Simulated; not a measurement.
# TeAl2, r2SCAN with spin-orbit coupling: a self-consistent calculation at fixed positions

Program: an electronic-structure code (development build), plane waves with its own PAW datasets. The cell is a known structure type with other elements put in, at an estimated volume. It was generated, and needn't be a real material.

## Input

Lengths are in Å, energies in eV and positions fractional. Keys for the starting density, mixing and convergence are left out.

```yaml
crystal:
  lattice:
    - [0.0, 3.253544, 3.253544]
    - [3.253544, 0.0, 3.253544]
    - [3.253544, 3.253544, 0.0]
  atoms:
    - { symbol: Te, position: [0.0, 0.0, 0.0] }
    - { symbol: Al, position: [0.25, 0.25, 0.25] }
    - { symbol: Al, position: [0.75, 0.75, 0.75] }
kpoints:
  mp_grid: { grid: [5, 5, 5], shift: [0.0, 0.0, 0.0] }
magnetization:
  noncollinear: true
  spin_orbit: true
scf:
  occupations: { method: fermi_dirac }
hamiltonian:
  pseudopotentials: { kind: paw_fr }
  xc: r2scan
basis:
  ecutwfc: 500
```

## Result

- Free energy: -8061.6519 eV per cell, -2687.2173 eV per atom (its zero depends on the PAW datasets)
- Energy extrapolated to zero smearing: -8061.5930 eV per cell
- Valence electrons: 22
- k-points at the start of the run: 10
- Spin: spinor wavefunctions, with every site's spin moment under 0.01 μB

Electrons near each atom are the smooth valence density's integral over a sphere (radii in Å: Te 1.40, Al 1.40). The spheres may overlap, only waves up to 11 Å⁻¹ are summed, and the values aren't ionic charges.

| Atom | Electrons |
|---|---|
| Te 1 | 14.25 |
| Al 2 | 1.98 |
| Al 3 | 1.98 |

Long-wave Fourier components of the smooth valence density, as its integral over the cell times exp(-iG·r), in electrons:

| h k l | d, Å | Re | Im |
|---|---|---|---|
| 0 1 0 | 3.757 | 11.1 | 0.00 |
| 1 0 0 | 3.757 | 11.1 | 0.00 |
| 1 1 1 | 3.757 | 11.1 | 0.00 |
| 0 0 1 | 3.757 | 11.1 | 0.00 |
| 0 1 1 | 3.253 | 8.68 | 0.00 |
| 1 0 1 | 3.253 | 8.68 | 0.00 |
| 1 1 0 | 3.253 | 8.68 | 0.00 |
| 1 1 2 | 2.301 | 7.14 | 0.00 |
| 1 2 1 | 2.301 | 7.14 | 0.00 |
| 1 -1 0 | 2.301 | 7.14 | 0.00 |
| 2 1 1 | 2.301 | 7.14 | 0.00 |
| 0 1 -1 | 2.301 | 7.14 | 0.00 |
| 1 0 -1 | 2.301 | 7.14 | 0.00 |
| 0 2 1 | 1.962 | 5.75 | 0.00 |

This state isn't known to be the ground state.
